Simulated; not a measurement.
# Cr2F11Ba2Rb, PBE +U: a self-consistent calculation at fixed positions

Program: an electronic-structure code (development build), plane waves with its own PAW datasets. The cell is a known structure type with other elements put in, then strained and with its atoms displaced. It was generated, and needn't be a real material.

## Input

Lengths are in Å, energies in eV and positions fractional. Keys for the starting density, mixing and convergence are left out.

```yaml
crystal:
  lattice:
    - [-0.04265, 5.888173, 0.016675]
    - [5.988357, -0.04265, -0.026539]
    - [3.005939, 2.901972, -7.968695]
  atoms:
    - { symbol: Cr, position: [0.627513, 0.663849, 0.734499], spin: 3.0 }
    - { symbol: Cr, position: [0.362949, 0.358786, 0.266174], spin: -3.0 }
    - { symbol: F, position: [0.617735, 0.602571, 0.245853] }
    - { symbol: F, position: [0.579913, 0.196923, 0.26426] }
    - { symbol: F, position: [0.138376, 0.117617, 0.26966] }
    - { symbol: F, position: [0.156181, 0.597316, 0.262974] }
    - { symbol: F, position: [0.41399, 0.805677, 0.728477] }
    - { symbol: F, position: [0.417256, 0.403519, 0.754601] }
    - { symbol: F, position: [0.890831, 0.424484, 0.699863] }
    - { symbol: F, position: [0.861137, 0.858414, 0.763652] }
    - { symbol: F, position: [0.2472, 0.258163, 0.490106] }
    - { symbol: F, position: [0.76361, 0.705995, 0.502617] }
    - { symbol: F, position: [0.478901, 0.480102, 0.01691] }
    - { symbol: Ba, position: [0.746593, 0.223639, 0.486463] }
    - { symbol: Ba, position: [0.234147, 0.736229, 0.519831] }
    - { symbol: Rb, position: [0.959189, 0.010682, 0.011016] }
kpoints:
  mp_grid: { grid: [3, 3, 3], shift: [0.5, 0.5, 0.5] }
magnetization:
  spin_polarized: true
scf:
  occupations: { method: fermi_dirac }
hamiltonian:
  pseudopotentials: { kind: paw }
  xc: pbe
  hubbard:
    sites: [{ species: Cr, l: d, u_eff: 5.8 }]
    projectors: all-electron-ortho-atomic
basis:
  ecutwfc: 420
```

## Result

- Free energy: -30823.1951 eV per cell, -1926.4497 eV per atom (its zero depends on the PAW datasets)
- Energy extrapolated to zero smearing: -30823.1951 eV per cell
- Valence electrons: 134
- k-points at the start of the run: 14
- Spin: collinear
- Total spin moment of the cell: about 0.0 μB

Electrons near each atom are the smooth valence density's integral over a sphere (radii in Å: Cr 1.40, F 0.96, Ba 1.40, Rb 1.40). The spheres may overlap, only waves up to 11 Å⁻¹ are summed, and the values aren't ionic charges. The spin moments are the program's own, from other spheres that don't overlap.

| Atom | Electrons | Spin moment, μB |
|---|---|---|
| Cr 1 | 15.31 | 1.94 |
| Cr 2 | 15.41 | -2.06 |
| F 3 | 6.70 | 0.01 |
| F 4 | 6.92 | -0.04 |
| F 5 | 6.73 | 0.00 |
| F 6 | 6.74 | -0.01 |
| F 7 | 7.02 | 0.06 |
| F 8 | 6.72 | -0.01 |
| F 9 | 6.72 | 0.00 |
| F 10 | 6.72 | 0.01 |
| F 11 | 6.78 | -0.01 |
| F 12 | 6.73 | -0.01 |
| F 13 | 6.71 | -0.01 |
| Ba 14 | 7.32 | 0.00 |
| Ba 15 | 7.36 | 0.00 |
| Rb 16 | 7.43 | 0.00 |

Long-wave Fourier components of the smooth valence density, as its integral over the cell times exp(-iG·r), in electrons:

| h k l | d, Å | Re | Im |
|---|---|---|---|
| 0 0 1 | 7.963 | -21.9 | -1.67 |
| 0 1 1 | 5.620 | -24.3 | 0.61 |
| 0 1 0 | 5.589 | -23.8 | 1.12 |
| 1 0 0 | 5.532 | -19.4 | 0.03 |
| 1 0 1 | 5.513 | -22.6 | 1.69 |
| 1 -1 0 | 4.229 | 38.1 | 1.60 |
| 1 1 1 | 4.168 | 35.4 | 1.24 |
| 0 1 2 | 3.989 | 24.4 | 0.39 |
| 0 0 2 | 3.982 | -34.5 | -2.46 |
| 0 1 -1 | 3.956 | 29.0 | -0.25 |
| 1 0 -1 | 3.953 | 18.5 | 0.58 |
| 1 0 2 | 3.932 | 23.9 | 2.15 |
| 1 -1 -1 | 3.750 | 17.8 | 4.59 |
| 1 -1 1 | 3.720 | 2.69 | 0.89 |

This state isn't known to be the ground state.
